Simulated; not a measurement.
# ISr2NZn2Br4, a composed functional: a self-consistent calculation at fixed positions

Program: an electronic-structure code (development build), plane waves with its own PAW datasets. The cell is a stack of two films. It was generated, and needn't be a real material.

## Input

Lengths are in Å, energies in eV and positions fractional. Keys for the starting density, mixing and convergence are left out.

```yaml
crystal:
  lattice:
    - [4.00209, 0.031965, 0.02671]
    - [-2.028724, -3.472611, -0.013909]
    - [0.138079, 0.00331, 21.056862]
  atoms:
    - { symbol: I, position: [0.835204, 0.118737, 0.157582] }
    - { symbol: Sr, position: [0.503077, 0.467693, 0.031182] }
    - { symbol: Sr, position: [0.163257, 0.773082, 0.28761] }
    - { symbol: "N", position: [0.485134, 0.443174, 0.352841] }
    - { symbol: Zn, position: [0.896311, 0.178696, 0.440497] }
    - { symbol: Zn, position: [0.894909, 0.193886, 0.728355] }
    - { symbol: Br, position: [0.563411, 0.514345, 0.513182] }
    - { symbol: Br, position: [0.577974, 0.531481, 0.803527] }
    - { symbol: Br, position: [0.235065, 0.860447, 0.657955] }
    - { symbol: Br, position: [0.2267, 0.847152, 0.944006] }
kpoints:
  mp_grid: { grid: [5, 5, 1], shift: [0.5, 0.5, 0.5] }
magnetization:
  spin_polarized: false
scf:
  occupations: { method: methfessel_paxton, width: 0.1294 }
  lower_state_search: "off"
hamiltonian:
  pseudopotentials: { kind: paw }
  xc:
    exchange: { pbe: { weight: 1.0, kappa: 0.681, mu: 0.1023 } }
    correlation: pbe
basis:
  ecutwfc: 420
```

## Result

- Free energy: -32120.9290 eV per cell, -3212.0929 eV per atom (its zero depends on the PAW datasets)
- Energy extrapolated to zero smearing: -32120.9290 eV per cell
- Valence electrons: 94
- k-points at the start of the run: 13
- Spin: not polarised

Electrons near each atom are the smooth valence density's integral over a sphere (radii in Å: I 1.40, Sr 1.40, N 1.02, Zn 1.40, Br 1.40). The spheres may overlap, only waves up to 11 Å⁻¹ are summed, and the values aren't ionic charges.

| Atom | Electrons |
|---|---|
| I 1 | 15.11 |
| Sr 2 | 8.07 |
| Sr 3 | 8.04 |
| N 4 | 4.38 |
| Zn 5 | 10.66 |
| Zn 6 | 10.80 |
| Br 7 | 5.97 |
| Br 8 | 5.97 |
| Br 9 | 5.98 |
| Br 10 | 6.10 |

Long-wave Fourier components of the smooth valence density, as its integral over the cell times exp(-iG·r), in electrons:

| h k l | d, Å | Re | Im |
|---|---|---|---|
| 0 0 1 | 21.055 | -1.11 | -6.80 |
| 0 0 2 | 10.528 | -6.47 | -3.34 |
| 0 0 3 | 7.019 | -0.66 | -18.1 |
| 0 0 4 | 5.264 | 8.94 | 14.6 |
| 0 0 5 | 4.211 | -3.80 | 8.90 |
| 0 0 6 | 3.509 | 9.58 | 8.12 |
| 1 -1 0 | 3.487 | -0.35 | 15.6 |
| 0 1 0 | 3.456 | 4.44 | -14.5 |
| 1 -1 1 | 3.447 | 4.92 | -2.71 |
| 1 0 0 | 3.439 | 7.96 | 11.7 |
| 1 -1 -1 | 3.434 | -2.33 | -3.73 |
| 0 1 -1 | 3.411 | 1.50 | 7.20 |
| 0 1 1 | 3.411 | -0.68 | 1.03 |
| 1 0 1 | 3.400 | -3.13 | -3.05 |

This state isn't known to be the ground state.
